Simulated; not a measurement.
# Zr2I6, r2SCAN: a self-consistent calculation at fixed positions

Program: an electronic-structure code (development build), plane waves with its own PAW datasets. The cell matches entry 5910008 of the Crystallography Open Database, at 1.003 times its volume per atom.

## Input

Lengths are in Å, energies in eV and positions fractional. Keys for the starting density, mixing and convergence are left out.

```yaml
crystal:
  lattice:
    - [7.2583082, 0.0, 0.0]
    - [-3.6291541, 6.28587511, 0.0]
    - [0.0, 0.0, 6.64760916]
  atoms:
    - { symbol: Zr, position: [0.0, 0.0, 0.0] }
    - { symbol: Zr, position: [0.0, 0.0, 0.5] }
    - { symbol: I, position: [0.325, 0.0, 0.25] }
    - { symbol: I, position: [0.325, 0.325, 0.75] }
    - { symbol: I, position: [0.0, 0.325, 0.25] }
    - { symbol: I, position: [0.675, 0.0, 0.75] }
    - { symbol: I, position: [0.675, 0.675, 0.25] }
    - { symbol: I, position: [0.0, 0.675, 0.75] }
kpoints:
  mp_grid: { grid: [3, 3, 3], shift: [0.0, 0.0, 0.0] }
magnetization:
  spin_polarized: false
scf:
  occupations: { method: fermi_dirac }
  lower_state_search: "off"
hamiltonian:
  pseudopotentials: { kind: paw }
  xc: r2scan
basis:
  ecutwfc: 500
```

## Result

- Free energy: -53567.2161 eV per cell, -6695.9020 eV per atom (its zero depends on the PAW datasets)
- Energy extrapolated to zero smearing: -53567.2031 eV per cell
- Valence electrons: 126
- k-points at the start of the run: 6
- Spin: not polarised

Electrons near each atom are the smooth valence density's integral over a sphere (radii in Å: Zr 1.40, I 1.40). The spheres may overlap, only waves up to 11 Å⁻¹ are summed, and the values aren't ionic charges.

| Atom | Electrons |
|---|---|
| Zr 1 | 9.94 |
| Zr 2 | 9.94 |
| I 3 | 15.14 |
| I 4 | 15.14 |
| I 5 | 15.14 |
| I 6 | 15.14 |
| I 7 | 15.14 |
| I 8 | 15.14 |

Long-wave Fourier components of the smooth valence density, as its integral over the cell times exp(-iG·r), in electrons:

| h k l | d, Å | Re | Im |
|---|---|---|---|
| 1 0 0 | 6.286 | 22.4 | 0.00 |
| 1 -1 0 | 6.286 | 22.4 | 0.00 |
| 0 1 0 | 6.286 | 22.4 | 0.00 |
| 1 1 0 | 3.629 | -20.6 | 0.00 |
| 1 -2 0 | 3.629 | -20.6 | 0.00 |
| 2 -1 0 | 3.629 | -20.6 | 0.00 |
| 0 0 2 | 3.324 | -53.2 | 0.00 |
| 1 1 1 | 3.185 | -55.1 | 0.00 |
| 1 1 -1 | 3.185 | 55.1 | 0.00 |
| 1 -2 1 | 3.185 | -55.1 | 0.00 |
| 1 -2 -1 | 3.185 | 55.1 | 0.00 |
| 2 -1 1 | 3.185 | 55.1 | 0.00 |
| 2 -1 -1 | 3.185 | -55.1 | 0.00 |
| 2 0 0 | 3.143 | 8.54 | 0.00 |

This state isn't known to be the ground state.
